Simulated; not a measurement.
# Hg4O6K4, PBE: a self-consistent calculation at fixed positions

Program: an electronic-structure code (development build), plane waves with its own PAW datasets. The cell is a known structure type with other elements put in, at an estimated volume. It was generated, and needn't be a real material.

## Input

Lengths are in Å, energies in eV and positions fractional. Keys for the starting density, mixing and convergence are left out.

```yaml
crystal:
  lattice:
    - [6.558931, 0.0, 0.0]
    - [0.0, 6.871699, 0.0]
    - [-2.950967, 0.0, 6.050386]
  atoms:
    - { symbol: Hg, position: [0.33, 0.1243, 0.0676] }
    - { symbol: Hg, position: [0.67, 0.6243, 0.4324] }
    - { symbol: Hg, position: [0.67, 0.8757, 0.9324] }
    - { symbol: Hg, position: [0.33, 0.3757, 0.5676] }
    - { symbol: O, position: [0.3984, 0.3856, 0.2673] }
    - { symbol: O, position: [0.6016, 0.8856, 0.2327] }
    - { symbol: O, position: [0.6016, 0.6144, 0.7327] }
    - { symbol: O, position: [0.3984, 0.1144, 0.7673] }
    - { symbol: K, position: [0.1809, 0.8502, 0.4224] }
    - { symbol: K, position: [0.8191, 0.3502, 0.0776] }
    - { symbol: K, position: [0.8191, 0.1498, 0.5776] }
    - { symbol: K, position: [0.1809, 0.6498, 0.9224] }
    - { symbol: O, position: [0.0, 0.0, 0.0] }
    - { symbol: O, position: [0.0, 0.5, 0.5] }
kpoints:
  mp_grid: { grid: [3, 3, 3], shift: [0.5, 0.5, 0.5] }
magnetization:
  spin_polarized: false
scf:
  occupations: { method: fermi_dirac }
  lower_state_search: "off"
hamiltonian:
  pseudopotentials: { kind: paw }
  xc: pbe
basis:
  ecutwfc: 420
```

## Result

- Free energy: -64804.2828 eV per cell, -4628.8773 eV per atom (its zero depends on the PAW datasets)
- Energy extrapolated to zero smearing: -64804.2732 eV per cell
- Valence electrons: 152
- k-points at the start of the run: 10
- Spin: not polarised

Electrons near each atom are the smooth valence density's integral over a sphere (radii in Å: Hg 1.40, O 0.95, K 1.40). The spheres may overlap, only waves up to 11 Å⁻¹ are summed, and the values aren't ionic charges.

| Atom | Electrons |
|---|---|
| Hg 1 | 18.64 |
| Hg 2 | 18.64 |
| Hg 3 | 18.64 |
| Hg 4 | 18.64 |
| O 5 | 5.53 |
| O 6 | 5.53 |
| O 7 | 5.53 |
| O 8 | 5.53 |
| K 9 | 7.85 |
| K 10 | 7.85 |
| K 11 | 7.85 |
| K 12 | 7.85 |
| O 13 | 5.56 |
| O 14 | 5.56 |

Long-wave Fourier components of the smooth valence density, as its integral over the cell times exp(-iG·r), in electrons:

| h k l | d, Å | Re | Im |
|---|---|---|---|
| 1 0 0 | 5.895 | -27.9 | 0.00 |
| 0 1 1 | 4.541 | 40.2 | 0.00 |
| 0 1 -1 | 4.541 | 40.2 | 0.00 |
| 1 1 0 | 4.474 | -28.2 | 0.00 |
| 1 -1 0 | 4.474 | 28.2 | 0.00 |
| 1 1 -1 | 4.356 | -2.69 | 0.00 |
| 1 -1 -1 | 4.356 | -2.69 | 0.00 |
| 0 2 0 | 3.436 | 5.98 | 0.00 |
| 1 0 -2 | 3.354 | 29.5 | 0.00 |
| 1 1 1 | 3.133 | -22.7 | 0.00 |
| 1 -1 1 | 3.133 | -22.7 | 0.00 |
| 0 0 2 | 3.025 | 36.0 | 0.00 |
| 1 1 -2 | 3.014 | -10.0 | 0.00 |
| 1 -1 -2 | 3.014 | 10.0 | 0.00 |

This state isn't known to be the ground state.
